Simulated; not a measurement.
# Eu8Si4, r2SCAN: a self-consistent calculation at fixed positions

Program: an electronic-structure code (development build), plane waves with its own PAW datasets. The cell is strained, with displaced atoms. It was generated, and needn't be a real material.

## Input

Lengths are in Å, energies in eV and positions fractional. Keys for the starting density, mixing and convergence are left out.

```yaml
crystal:
  lattice:
    - [7.89935, 0.150227, -0.051223]
    - [0.096944, 5.102814, 0.065409]
    - [-0.061466, 0.121629, 9.155309]
  atoms:
    - { symbol: Eu, position: [0.017521, 0.244899, 0.70065] }
    - { symbol: Eu, position: [0.463389, 0.786209, 0.192519] }
    - { symbol: Eu, position: [0.513874, 0.292216, 0.818046] }
    - { symbol: Eu, position: [0.99532, 0.76074, 0.318499] }
    - { symbol: Si, position: [0.248517, 0.291164, 0.408279] }
    - { symbol: Si, position: [0.213765, 0.772963, 0.905186] }
    - { symbol: Si, position: [0.759938, 0.223757, 0.078016] }
    - { symbol: Si, position: [0.726487, 0.791548, 0.607811] }
    - { symbol: Eu, position: [0.169931, 0.278421, 0.073683] }
    - { symbol: Eu, position: [0.345187, 0.749189, 0.586202] }
    - { symbol: Eu, position: [0.616825, 0.248691, 0.435247] }
    - { symbol: Eu, position: [0.858026, 0.764198, 0.926224] }
kpoints:
  mp_grid: { grid: [3, 4, 2], shift: [0.0, 0.5, 0.5] }
magnetization:
  spin_polarized: false
scf:
  occupations: { method: fermi_dirac }
  lower_state_search: standard
hamiltonian:
  pseudopotentials: { kind: paw }
  xc: r2scan
basis:
  ecutwfc: 500
```

## Result

- Free energy: -72742.8600 eV per cell, -6061.9050 eV per atom (its zero depends on the PAW datasets)
- Energy extrapolated to zero smearing: -72742.2491 eV per cell
- Valence electrons: 152
- k-points at the start of the run: 12
- Spin: not polarised

Electrons near each atom are the smooth valence density's integral over a sphere (radii in Å: Eu 1.40, Si 1.40). The spheres may overlap, only waves up to 11 Å⁻¹ are summed, and the values aren't ionic charges.

| Atom | Electrons |
|---|---|
| Eu 1 | 14.68 |
| Eu 2 | 14.69 |
| Eu 3 | 14.70 |
| Eu 4 | 14.66 |
| Si 5 | 3.18 |
| Si 6 | 3.22 |
| Si 7 | 3.10 |
| Si 8 | 3.13 |
| Eu 9 | 14.77 |
| Eu 10 | 14.78 |
| Eu 11 | 14.77 |
| Eu 12 | 14.80 |

Long-wave Fourier components of the smooth valence density, as its integral over the cell times exp(-iG·r), in electrons:

| h k l | d, Å | Re | Im |
|---|---|---|---|
| 0 0 1 | 9.152 | 1.29 | 2.82 |
| 1 0 0 | 7.894 | -2.13 | -7.26 |
| 1 0 -1 | 6.020 | 14.4 | -1.38 |
| 1 0 1 | 5.937 | 7.39 | 1.79 |
| 0 1 0 | 5.099 | 0.58 | 0.28 |
| 0 0 2 | 4.576 | -2.60 | 1.53 |
| 0 1 1 | 4.505 | 17.0 | -5.10 |
| 0 1 -1 | 4.405 | -19.3 | 2.69 |
| 1 1 0 | 4.360 | 1.74 | 7.73 |
| 1 -1 0 | 4.210 | 0.97 | -1.08 |
| 1 0 -2 | 3.983 | 24.1 | -0.06 |
| 1 1 1 | 3.959 | -22.1 | 5.85 |
| 2 0 0 | 3.947 | 25.6 | 0.80 |
| 1 0 2 | 3.935 | -28.0 | 4.75 |

This state isn't known to be the ground state.
